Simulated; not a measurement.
# Na3SO4F, r2SCAN: a self-consistent calculation at fixed positions

Program: an electronic-structure code (development build), plane waves with its own PAW datasets. The cell is strained, with displaced atoms. It was generated, and needn't be a real material.

## Input

Lengths are in Å, energies in eV and positions fractional. Keys for the starting density, mixing and convergence are left out.

```yaml
crystal:
  lattice:
    - [4.746236, 0.025864, 0.04953]
    - [-0.123235, 4.763384, 0.018877]
    - [-0.100445, -0.134895, 4.858623]
  atoms:
    - { symbol: Na, position: [0.495194, 0.494721, 0.006575] }
    - { symbol: Na, position: [0.999881, 0.501689, 0.49682] }
    - { symbol: Na, position: [0.493913, 0.999393, 0.49612] }
    - { symbol: S, position: [0.497444, 0.491949, 0.49196] }
    - { symbol: O, position: [0.321492, 0.315932, 0.31894] }
    - { symbol: O, position: [0.668828, 0.674928, 0.334954] }
    - { symbol: O, position: [0.32121, 0.671029, 0.670633] }
    - { symbol: O, position: [0.672168, 0.324098, 0.672709] }
    - { symbol: F, position: [0.000931, 0.000412, 0.006244] }
kpoints:
  mp_grid: { grid: [4, 4, 4], shift: [0.5, 0.5, 0.0] }
magnetization:
  spin_polarized: false
scf:
  occupations: { method: methfessel_paxton, width: 0.0272 }
  lower_state_search: "off"
hamiltonian:
  pseudopotentials: { kind: paw }
  xc: r2scan
basis:
  ecutwfc: 500
```

## Result

- Free energy: -8453.5672 eV per cell, -939.2852 eV per atom (its zero depends on the PAW datasets)
- Energy extrapolated to zero smearing: -8453.5672 eV per cell
- Valence electrons: 64
- k-points at the start of the run: 32
- Spin: not polarised

Electrons near each atom are the smooth valence density's integral over a sphere (radii in Å: Na 1.40, S 1.32, O 0.95, F 0.96). The spheres may overlap, only waves up to 11 Å⁻¹ are summed, and the values aren't ionic charges.

| Atom | Electrons |
|---|---|
| Na 1 | 9.40 |
| Na 2 | 9.64 |
| Na 3 | 9.67 |
| S 4 | 11.17 |
| O 5 | 6.15 |
| O 6 | 6.17 |
| O 7 | 6.09 |
| O 8 | 6.10 |
| F 9 | 6.66 |

Long-wave Fourier components of the smooth valence density, as the integral over the cell of the density times exp(-iG·r), in electrons:

| h k l | d, Å | Re | Im |
|---|---|---|---|
| 0 0 1 | 4.860 | -15.2 | -1.10 |
| 0 1 0 | 4.763 | -14.6 | -0.54 |
| 1 0 0 | 4.745 | -14.8 | -0.88 |
| 0 1 -1 | 3.442 | 6.19 | -0.43 |
| 1 0 -1 | 3.414 | 6.26 | -0.47 |
| 1 -1 0 | 3.397 | 5.83 | -0.46 |
| 1 0 1 | 3.377 | 5.65 | 0.15 |
| 0 1 1 | 3.362 | 5.56 | -0.69 |
| 1 1 0 | 3.327 | 5.52 | 0.36 |
| 1 -1 1 | 2.796 | 21.2 | -12.2 |
| 1 1 -1 | 2.777 | 21.4 | -11.2 |
| 1 -1 -1 | 2.772 | 21.1 | 12.7 |
| 1 1 1 | 2.715 | 20.5 | 12.5 |
| 0 0 2 | 2.430 | 15.9 | -0.28 |

This state isn't known to be the ground state.
